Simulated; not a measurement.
# Sn8Pd2, a composed functional: a self-consistent calculation at fixed positions

Program: an electronic-structure code (development build), plane waves with its own PAW datasets. The cell matches entry 1522306 of the Crystallography Open Database, at 0.961 times its volume per atom.

## Input

Lengths are in Å, energies in eV and positions fractional. Keys for the starting density, mixing and convergence are left out.

```yaml
crystal:
  lattice:
    - [-6.30404792, 0.0, 0.0]
    - [0.0, -3.17802441, 5.64717892]
    - [0.0, 3.17802441, 5.64717892]
  atoms:
    - { symbol: Sn, position: [0.8298, 0.803, 0.4592] }
    - { symbol: Sn, position: [0.1702, 0.4592, 0.803] }
    - { symbol: Sn, position: [0.6702, 0.303, 0.9592] }
    - { symbol: Sn, position: [0.3298, 0.9592, 0.303] }
    - { symbol: Pd, position: [0.0, 0.0, 0.0] }
    - { symbol: Pd, position: [0.5, 0.5, 0.5] }
    - { symbol: Sn, position: [0.6697, 0.7114, 0.0438] }
    - { symbol: Sn, position: [0.3303, 0.0438, 0.7114] }
    - { symbol: Sn, position: [0.8303, 0.2114, 0.5438] }
    - { symbol: Sn, position: [0.1697, 0.5438, 0.2114] }
kpoints:
  mp_grid: { grid: [3, 3, 3], shift: [0.5, 0.0, 0.0] }
magnetization:
  spin_polarized: false
scf:
  occupations: { method: fermi_dirac }
  lower_state_search: "off"
hamiltonian:
  pseudopotentials: { kind: paw }
  xc: { exchange: pbe, correlation: lda }
basis:
  ecutwfc: 420
```

## Result

- Free energy: -62697.6352 eV per cell, -6269.7635 eV per atom (its zero depends on the PAW datasets)
- Energy extrapolated to zero smearing: -62697.5607 eV per cell
- Valence electrons: 148
- k-points at the start of the run: 8
- Spin: not polarised

Electrons near each atom are the smooth valence density's integral over a sphere (radii in Å: Sn 1.40, Pd 1.40). The spheres may overlap, only waves up to 11 Å⁻¹ are summed, and the values aren't ionic charges.

| Atom | Electrons |
|---|---|
| Sn 1 | 12.31 |
| Sn 2 | 12.31 |
| Sn 3 | 12.31 |
| Sn 4 | 12.31 |
| Pd 5 | 17.56 |
| Pd 6 | 17.56 |
| Sn 7 | 12.33 |
| Sn 8 | 12.33 |
| Sn 9 | 12.33 |
| Sn 10 | 12.33 |

Long-wave Fourier components of the smooth valence density, as its integral over the cell times exp(-iG·r), in electrons:

| h k l | d, Å | Re | Im |
|---|---|---|---|
| 0 1 1 | 5.647 | 29.5 | 0.12 |
| 1 0 1 | 4.161 | 15.1 | -0.11 |
| 1 0 -1 | 4.161 | 15.1 | 0.11 |
| 1 1 0 | 4.161 | 15.1 | -0.11 |
| 1 -1 0 | 4.161 | 15.1 | 0.11 |
| 0 1 -1 | 3.178 | -11.5 | 0.00 |
| 2 0 0 | 3.152 | -12.1 | 0.00 |
| 1 1 2 | 2.881 | 33.4 | -1.24 |
| 1 2 1 | 2.881 | 33.4 | -1.24 |
| 1 -2 -1 | 2.881 | 33.4 | 1.24 |
| 1 -1 -2 | 2.881 | 33.4 | 1.24 |
| 1 1 -1 | 2.838 | -0.99 | 0.00 |
| 1 -1 1 | 2.838 | 0.99 | 0.00 |
| 0 2 2 | 2.824 | -39.3 | 6.76 |

This state isn't known to be the ground state.
